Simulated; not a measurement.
# Ni2Si, r2SCAN: a self-consistent calculation at fixed positions

Program: an electronic-structure code (development build), plane waves with its own PAW datasets. The cell is a crystal's, with a point defect. It was generated, and needn't be a real material.

## Input

Lengths are in Å, energies in eV and positions fractional. Keys for the starting density, mixing and convergence are left out.

```yaml
crystal:
  lattice:
    - [-0.040592, 2.971151, 2.999415]
    - [2.905394, 0.081831, 2.876992]
    - [3.047423, 2.990756, -0.060198]
  atoms:
    - { symbol: Ni, position: [0.01606, 0.023741, 0.967599] }
    - { symbol: Si, position: [0.29444, 0.163677, 0.230054] }
    - { symbol: Ni, position: [0.776518, 0.705877, 0.783168] }
kpoints:
  mp_grid: { grid: [5, 6, 5], shift: [0.5, 0.0, 0.5] }
magnetization:
  spin_polarized: false
scf:
  occupations: { method: fermi_dirac, width: 0.0819 }
  lower_state_search: "off"
hamiltonian:
  pseudopotentials: { kind: paw }
  xc: r2scan
basis:
  ecutwfc: 500
```

## Result

- Free energy: -12328.1268 eV per cell, -4109.3756 eV per atom (its zero depends on the PAW datasets)
- Energy extrapolated to zero smearing: -12328.0850 eV per cell
- Valence electrons: 40
- k-points at the start of the run: 76
- Spin: not polarised

Electrons near each atom are the smooth valence density's integral over a sphere (radii in Å: Ni 1.38, Si 1.40). The spheres may overlap, only waves up to 11 Å⁻¹ are summed, and the values aren't ionic charges.

| Atom | Electrons |
|---|---|
| Ni 1 | 17.66 |
| Si 2 | 3.00 |
| Ni 3 | 17.35 |

Long-wave Fourier components of the smooth valence density, as its integral over the cell times exp(-iG·r), in electrons:

| h k l | d, Å | Re | Im |
|---|---|---|---|
| 0 0 1 | 3.510 | 17.5 | 15.7 |
| 1 0 0 | 3.480 | 16.4 | 11.5 |
| 1 1 1 | 3.419 | 12.4 | -13.8 |
| 0 1 0 | 3.294 | 10.8 | 10.4 |
| 0 1 1 | 2.991 | -0.70 | -0.80 |
| 1 1 0 | 2.964 | -1.21 | -5.13 |
| 1 0 1 | 2.938 | 0.01 | 6.48 |
| 1 0 -1 | 2.173 | 21.9 | -2.92 |
| 1 1 2 | 2.134 | 21.4 | -1.59 |
| 2 1 1 | 2.111 | 21.4 | -4.47 |
| 0 1 -1 | 2.063 | 19.7 | 1.38 |
| 1 -1 0 | 2.060 | 20.5 | -4.16 |
| 1 2 1 | 2.043 | 21.0 | -0.14 |
| 0 1 2 | 1.845 | 8.12 | -7.39 |

This state isn't known to be the ground state.
